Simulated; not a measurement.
# Sm2Au4Br2, PBE: a self-consistent calculation at fixed positions

Program: an electronic-structure code (development build), plane waves with its own PAW datasets. The cell is a known structure type with other elements put in, then strained and with its atoms displaced. It was generated, and needn't be a real material.

## Input

Lengths are in Å, energies in eV and positions fractional. Keys for the starting density, mixing and convergence are left out.

```yaml
crystal:
  lattice:
    - [4.412846, 0.001497, 0.003196]
    - [2.204699, -5.055464, -0.012024]
    - [-0.005751, -0.021279, -7.978328]
  atoms:
    - { symbol: Sm, position: [0.064781, 0.861145, 0.750959] }
    - { symbol: Sm, position: [0.926627, 0.146949, 0.254326] }
    - { symbol: Au, position: [0.340998, 0.279418, 0.945086] }
    - { symbol: Au, position: [0.647179, 0.712961, 0.450843] }
    - { symbol: Au, position: [0.679988, 0.670728, 0.049994] }
    - { symbol: Au, position: [0.366963, 0.267668, 0.545527] }
    - { symbol: Br, position: [0.789337, 0.426291, 0.742721] }
    - { symbol: Br, position: [0.169923, 0.560341, 0.264195] }
kpoints:
  mp_grid: { grid: [5, 4, 3], shift: [0.0, 0.0, 0.0] }
magnetization:
  spin_polarized: false
scf:
  occupations: { method: fermi_dirac }
  lower_state_search: "off"
hamiltonian:
  pseudopotentials: { kind: paw }
  xc: pbe
basis:
  ecutwfc: 420
```

## Result

- Free energy: -74646.3257 eV per cell, -9330.7907 eV per atom (its zero depends on the PAW datasets)
- Energy extrapolated to zero smearing: -74645.4531 eV per cell
- Valence electrons: 122
- k-points at the start of the run: 31
- Spin: not polarised

Electrons near each atom are the smooth valence density's integral over a sphere (radii in Å: Sm 1.40, Au 1.40, Br 1.40). The spheres may overlap, only waves up to 11 Å⁻¹ are summed, and the values aren't ionic charges.

| Atom | Electrons |
|---|---|
| Sm 1 | 13.65 |
| Sm 2 | 13.67 |
| Au 3 | 17.82 |
| Au 4 | 17.87 |
| Au 5 | 17.85 |
| Au 6 | 17.85 |
| Br 7 | 6.24 |
| Br 8 | 6.30 |

Long-wave Fourier components of the smooth valence density, as its integral over the cell times exp(-iG·r), in electrons:

| h k l | d, Å | Re | Im |
|---|---|---|---|
| 0 0 1 | 7.978 | -1.46 | 0.15 |
| 0 1 0 | 5.056 | -9.60 | -2.79 |
| 0 1 1 | 4.281 | -0.71 | 1.77 |
| 0 1 -1 | 4.260 | -7.47 | -3.16 |
| 1 0 0 | 4.045 | -9.48 | 2.66 |
| 1 1 0 | 4.043 | -17.9 | -1.99 |
| 0 0 2 | 3.989 | 16.5 | 2.31 |
| 1 0 -1 | 3.613 | -11.7 | 1.66 |
| 1 1 1 | 3.608 | -14.6 | -0.95 |
| 1 1 -1 | 3.606 | 14.1 | -1.91 |
| 1 0 1 | 3.603 | 19.1 | -1.17 |
| 0 1 2 | 3.140 | -15.1 | 0.67 |
| 0 1 -2 | 3.124 | -16.0 | -1.79 |
| 1 0 -2 | 2.845 | -39.9 | 0.81 |

This state isn't known to be the ground state.
